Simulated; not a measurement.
# Bi2Cl4Mg2S2, PBE: a self-consistent calculation at fixed positions

Program: an electronic-structure code (development build), plane waves with its own PAW datasets. The cell is a known structure type with other elements put in, at an estimated volume. It was generated, and needn't be a real material.

## Input

Lengths are in Å, energies in eV and positions fractional. Keys for the starting density, mixing and convergence are left out.

```yaml
crystal:
  lattice:
    - [4.034045, 0.0, 0.0]
    - [2.017023, -6.49777, 0.0]
    - [0.0, 0.0, -8.73789]
  atoms:
    - { symbol: Bi, position: [0.2997, 0.4006, 0.75] }
    - { symbol: Bi, position: [0.7003, 0.5994, 0.25] }
    - { symbol: Cl, position: [0.35239, 0.29522, 0.43825] }
    - { symbol: Cl, position: [0.64761, 0.70478, 0.93825] }
    - { symbol: Cl, position: [0.64761, 0.70478, 0.56175] }
    - { symbol: Cl, position: [0.35239, 0.29522, 0.06175] }
    - { symbol: Mg, position: [0.0, 0.0, 0.5] }
    - { symbol: Mg, position: [0.0, 0.0, 0.0] }
    - { symbol: S, position: [0.93727, 0.12546, 0.75] }
    - { symbol: S, position: [0.06273, 0.87454, 0.25] }
kpoints:
  mp_grid: { grid: [5, 3, 2], shift: [0.0, 0.5, 0.5] }
magnetization:
  spin_polarized: false
scf:
  occupations: { method: gaussian, width: 0.0295 }
  lower_state_search: "off"
hamiltonian:
  pseudopotentials: { kind: paw }
  xc: pbe
basis:
  ecutwfc: 420
```

## Result

- Free energy: -34770.9057 eV per cell, -3477.0906 eV per atom (its zero depends on the PAW datasets)
- Energy extrapolated to zero smearing: -34770.9039 eV per cell
- Valence electrons: 90
- k-points at the start of the run: 8
- Spin: not polarised

Electrons near each atom are the smooth valence density's integral over a sphere (radii in Å: Bi 1.40, Cl 1.28, Mg 1.40, S 1.32). The spheres may overlap, only waves up to 11 Å⁻¹ are summed, and the values aren't ionic charges.

| Atom | Electrons |
|---|---|
| Bi 1 | 12.67 |
| Bi 2 | 12.67 |
| Cl 3 | 6.20 |
| Cl 4 | 6.20 |
| Cl 5 | 6.20 |
| Cl 6 | 6.20 |
| Mg 7 | 8.99 |
| Mg 8 | 8.99 |
| S 9 | 5.45 |
| S 10 | 5.45 |

Long-wave Fourier components of the smooth valence density, as its integral over the cell times exp(-iG·r), in electrons:

| h k l | d, Å | Re | Im |
|---|---|---|---|
| 0 1 0 | 6.498 | -2.29 | 0.00 |
| 0 1 1 | 5.214 | 12.1 | 0.00 |
| 0 1 -1 | 5.214 | -12.1 | 0.00 |
| 0 0 2 | 4.369 | 0.96 | 0.00 |
| 1 0 0 | 3.853 | 5.22 | 0.00 |
| 1 1 0 | 3.853 | 5.21 | 0.00 |
| 0 1 2 | 3.626 | 21.8 | 0.00 |
| 0 1 -2 | 3.626 | 21.8 | 0.00 |
| 1 0 1 | 3.525 | 9.64 | 0.00 |
| 1 0 -1 | 3.525 | -9.64 | 0.00 |
| 1 1 1 | 3.525 | -9.64 | 0.00 |
| 1 1 -1 | 3.525 | 9.64 | 0.00 |
| 0 2 0 | 3.249 | 6.71 | 0.00 |
| 0 2 1 | 3.045 | -6.59 | 0.00 |

This state isn't known to be the ground state.
